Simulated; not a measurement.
# Li4Sb2Cl8, r2SCAN: a self-consistent calculation at fixed positions

Program: an electronic-structure code (development build), plane waves with its own PAW datasets. The cell is a known structure type with other elements put in, at an estimated volume. It was generated, and needn't be a real material.

## Input

Lengths are in Å, energies in eV and positions fractional. Keys for the starting density, mixing and convergence are left out.

```yaml
crystal:
  lattice:
    - [-7.838446, 0.0, 0.0]
    - [3.586673, -3.968047, 5.354061]
    - [-3.586673, 3.968047, 5.354061]
  atoms:
    - { symbol: Li, position: [0.75, 0.812, 0.812] }
    - { symbol: Li, position: [0.25, 0.188, 0.188] }
    - { symbol: Li, position: [0.0, 0.5, 0.5] }
    - { symbol: Li, position: [0.5, 0.5, 0.5] }
    - { symbol: Sb, position: [0.5, 0.0, 0.5] }
    - { symbol: Sb, position: [0.0, 0.5, 0.0] }
    - { symbol: Cl, position: [0.9982, 0.2613, 0.7533] }
    - { symbol: Cl, position: [0.5018, 0.7533, 0.2613] }
    - { symbol: Cl, position: [0.0018, 0.7387, 0.2467] }
    - { symbol: Cl, position: [0.4982, 0.2467, 0.7387] }
    - { symbol: Cl, position: [0.0023, 0.266, 0.25] }
    - { symbol: Cl, position: [0.4977, 0.25, 0.266] }
    - { symbol: Cl, position: [0.9977, 0.734, 0.75] }
    - { symbol: Cl, position: [0.5023, 0.75, 0.734] }
kpoints:
  mp_grid: { grid: [3, 3, 3], shift: [0.5, 0.5, 0.5] }
magnetization:
  spin_polarized: false
scf:
  occupations: { method: fermi_dirac, width: 0.1 }
  lower_state_search: "off"
hamiltonian:
  pseudopotentials: { kind: paw }
  xc: r2scan
basis:
  ecutwfc: 500
```

## Result

- Free energy: -22504.1223 eV per cell, -1607.4373 eV per atom (its zero depends on the PAW datasets)
- Energy extrapolated to zero smearing: -22504.0460 eV per cell
- Valence electrons: 98
- k-points at the start of the run: 10
- Spin: not polarised

Electrons near each atom are the smooth valence density's integral over a sphere (radii in Å: Li 1.40, Sb 1.40, Cl 1.28). The spheres may overlap, only waves up to 11 Å⁻¹ are summed, and the values aren't ionic charges.

| Atom | Electrons |
|---|---|
| Li 1 | 2.98 |
| Li 2 | 2.98 |
| Li 3 | 2.45 |
| Li 4 | 2.45 |
| Sb 5 | 12.93 |
| Sb 6 | 12.93 |
| Cl 7 | 6.23 |
| Cl 8 | 6.23 |
| Cl 9 | 6.23 |
| Cl 10 | 6.23 |
| Cl 11 | 6.29 |
| Cl 12 | 6.29 |
| Cl 13 | 6.29 |
| Cl 14 | 6.29 |

Long-wave Fourier components of the smooth valence density, as its integral over the cell times exp(-iG·r), in electrons:

| h k l | d, Å | Re | Im |
|---|---|---|---|
| 0 0 1 | 6.376 | -4.85 | 0.00 |
| 0 1 0 | 6.376 | -4.85 | 0.00 |
| 1 0 1 | 6.311 | 23.1 | 0.00 |
| 1 -1 0 | 6.311 | -23.1 | 0.00 |
| 0 1 1 | 5.354 | -22.8 | 0.00 |
| 0 1 -1 | 3.968 | -13.3 | 0.00 |
| 1 1 1 | 3.939 | -2.75 | 0.00 |
| 1 -1 -1 | 3.939 | 2.75 | 0.00 |
| 2 -1 1 | 3.905 | -20.8 | 0.00 |
| 1 0 2 | 3.784 | -3.07 | 0.00 |
| 1 -2 0 | 3.784 | 3.07 | 0.00 |
| 1 0 -1 | 3.466 | 25.0 | 0.00 |
| 1 1 0 | 3.466 | -25.0 | 0.00 |
| 2 0 1 | 3.435 | -6.86 | 0.00 |

This state isn't known to be the ground state.
